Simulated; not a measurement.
# MgSi15C16, r2SCAN: a self-consistent calculation at fixed positions

Program: an electronic-structure code (development build), plane waves with its own PAW datasets. The cell is a crystal's, with a point defect. It was generated, and needn't be a real material.

## Input

Lengths are in Å, energies in eV and positions fractional. Keys for the starting density, mixing and convergence are left out.

```yaml
crystal:
  lattice:
    - [6.12913705, 0.0, 0.0]
    - [-3.06456852, 5.30798839, 0.0]
    - [0.0, 0.0, 9.89855633]
  atoms:
    - { symbol: Mg, position: [0.166666667, 0.833333333, 0.0], spin: 0.6 }
    - { symbol: Si, position: [0.166666667, 0.833333333, 0.5], spin: 0.6 }
    - { symbol: Si, position: [0.166666667, 0.333333333, 0.0], spin: 0.6 }
    - { symbol: Si, position: [0.166666667, 0.333333333, 0.5], spin: 0.6 }
    - { symbol: Si, position: [0.666666667, 0.833333333, 0.0], spin: 0.6 }
    - { symbol: Si, position: [0.666666667, 0.833333333, 0.5], spin: 0.6 }
    - { symbol: Si, position: [0.666666667, 0.333333333, 0.0], spin: 0.6 }
    - { symbol: Si, position: [0.666666667, 0.333333333, 0.5], spin: 0.6 }
    - { symbol: Si, position: [0.333333333, 0.666666667, 0.25], spin: 0.6 }
    - { symbol: Si, position: [0.333333333, 0.666666667, 0.75], spin: 0.6 }
    - { symbol: Si, position: [0.333333333, 0.166666667, 0.25], spin: 0.6 }
    - { symbol: Si, position: [0.333333333, 0.166666667, 0.75], spin: 0.6 }
    - { symbol: Si, position: [0.833333333, 0.666666667, 0.25], spin: 0.6 }
    - { symbol: Si, position: [0.833333333, 0.666666667, 0.75], spin: 0.6 }
    - { symbol: Si, position: [0.833333333, 0.166666667, 0.25], spin: 0.6 }
    - { symbol: Si, position: [0.833333333, 0.166666667, 0.75], spin: 0.6 }
    - { symbol: C, position: [0.166666667, 0.833333333, 0.187474517], spin: 0.6 }
    - { symbol: C, position: [0.166666667, 0.833333333, 0.6895], spin: 0.6 }
    - { symbol: C, position: [0.166666667, 0.333333333, 0.1895], spin: 0.6 }
    - { symbol: C, position: [0.166666667, 0.333333333, 0.6895], spin: 0.6 }
    - { symbol: C, position: [0.666666667, 0.833333333, 0.1895], spin: 0.6 }
    - { symbol: C, position: [0.666666667, 0.833333333, 0.6895], spin: 0.6 }
    - { symbol: C, position: [0.666666667, 0.333333333, 0.1895], spin: 0.6 }
    - { symbol: C, position: [0.666666667, 0.333333333, 0.6895], spin: 0.6 }
    - { symbol: C, position: [0.333333333, 0.666666667, 0.4395], spin: 0.6 }
    - { symbol: C, position: [0.331544423, 0.668455577, 0.940149374], spin: 0.6 }
    - { symbol: C, position: [0.333333333, 0.166666667, 0.4395], spin: 0.6 }
    - { symbol: C, position: [0.331544423, 0.163088846, 0.940149374], spin: 0.6 }
    - { symbol: C, position: [0.833333333, 0.666666667, 0.4395], spin: 0.6 }
    - { symbol: C, position: [0.836911154, 0.668455577, 0.940149374], spin: 0.6 }
    - { symbol: C, position: [0.833333333, 0.166666667, 0.4395], spin: 0.6 }
    - { symbol: C, position: [0.833333333, 0.166666667, 0.9395], spin: 0.6 }
kpoints:
  mp_grid: { grid: [4, 4, 2], shift: [0.0, 0.0, 0.0] }
magnetization:
  spin_polarized: true
scf:
  occupations: { method: fermi_dirac, width: 0.018 }
  lower_state_search: "off"
hamiltonian:
  pseudopotentials: { kind: paw }
  xc: r2scan
basis:
  ecutwfc: 500
total_charge: -1
```

## Result

- Free energy: -15531.5389 eV per cell, -485.3606 eV per atom (its zero depends on the PAW datasets)
- Valence electrons: 135
- Spin: collinear
- Total spin moment of the cell: about 1.0 μB

Electrons near each atom are the smooth valence density's integral over a sphere (radii in Å: Mg 1.40, Si 1.40, C 1.06). The spheres may overlap, only waves up to 11 Å⁻¹ are summed, and the values aren't ionic charges. The spin moments are the program's own, from other spheres that don't overlap.

| Atom | Electrons | Spin moment, μB |
|---|---|---|
| Mg 1 | 10.97 | 0.03 |
| Si 2 | 4.67 | 0.00 |
| Si 3 | 4.64 | 0.00 |
| Si 4 | 4.68 | 0.00 |
| Si 5 | 4.64 | 0.00 |
| Si 6 | 4.68 | 0.00 |
| Si 7 | 4.64 | 0.00 |
| Si 8 | 4.68 | 0.00 |
| Si 9 | 4.67 | 0.00 |
| Si 10 | 4.66 | 0.00 |
| Si 11 | 4.67 | 0.00 |
| Si 12 | 4.66 | 0.00 |
| Si 13 | 4.67 | 0.00 |
| Si 14 | 4.66 | 0.00 |
| Si 15 | 4.67 | 0.00 |
| Si 16 | 4.66 | 0.00 |
| C 17 | 4.30 | 0.04 |
| C 18 | 4.36 | 0.01 |
| C 19 | 4.36 | 0.00 |
| C 20 | 4.36 | 0.01 |
| C 21 | 4.36 | 0.00 |
| C 22 | 4.36 | 0.01 |
| C 23 | 4.36 | 0.00 |
| C 24 | 4.36 | 0.01 |
| C 25 | 4.37 | 0.00 |
| C 26 | 4.27 | 0.18 |
| C 27 | 4.37 | 0.00 |
| C 28 | 4.27 | 0.18 |
| C 29 | 4.37 | 0.00 |
| C 30 | 4.27 | 0.18 |
| C 31 | 4.37 | 0.00 |
| C 32 | 4.36 | 0.01 |

Long-wave Fourier components of the smooth valence density, as its integral over the cell times exp(-iG·r), in electrons:

| h k l | d, Å | Re | Im |
|---|---|---|---|
| 0 0 1 | 9.899 | 6.24 | -0.06 |
| 1 0 0 | 5.308 | 3.22 | -5.52 |
| 1 -1 0 | 5.308 | -3.22 | -5.52 |
| 0 1 0 | 5.308 | 3.22 | 5.52 |
| 0 0 2 | 4.949 | 6.32 | -0.09 |
| 1 0 1 | 4.678 | 3.20 | -5.51 |
| 1 0 -1 | 4.678 | 3.25 | -5.52 |
| 1 -1 1 | 4.678 | -3.25 | -5.52 |
| 1 -1 -1 | 4.678 | -3.20 | -5.51 |
| 0 1 1 | 4.678 | 3.25 | 5.52 |
| 0 1 -1 | 4.678 | 3.20 | 5.51 |
| 0 1 2 | 3.620 | 3.20 | 5.45 |
| 0 1 -2 | 3.620 | 3.13 | 5.45 |
| 1 0 2 | 3.620 | 3.13 | -5.45 |

This state isn't known to be the ground state.
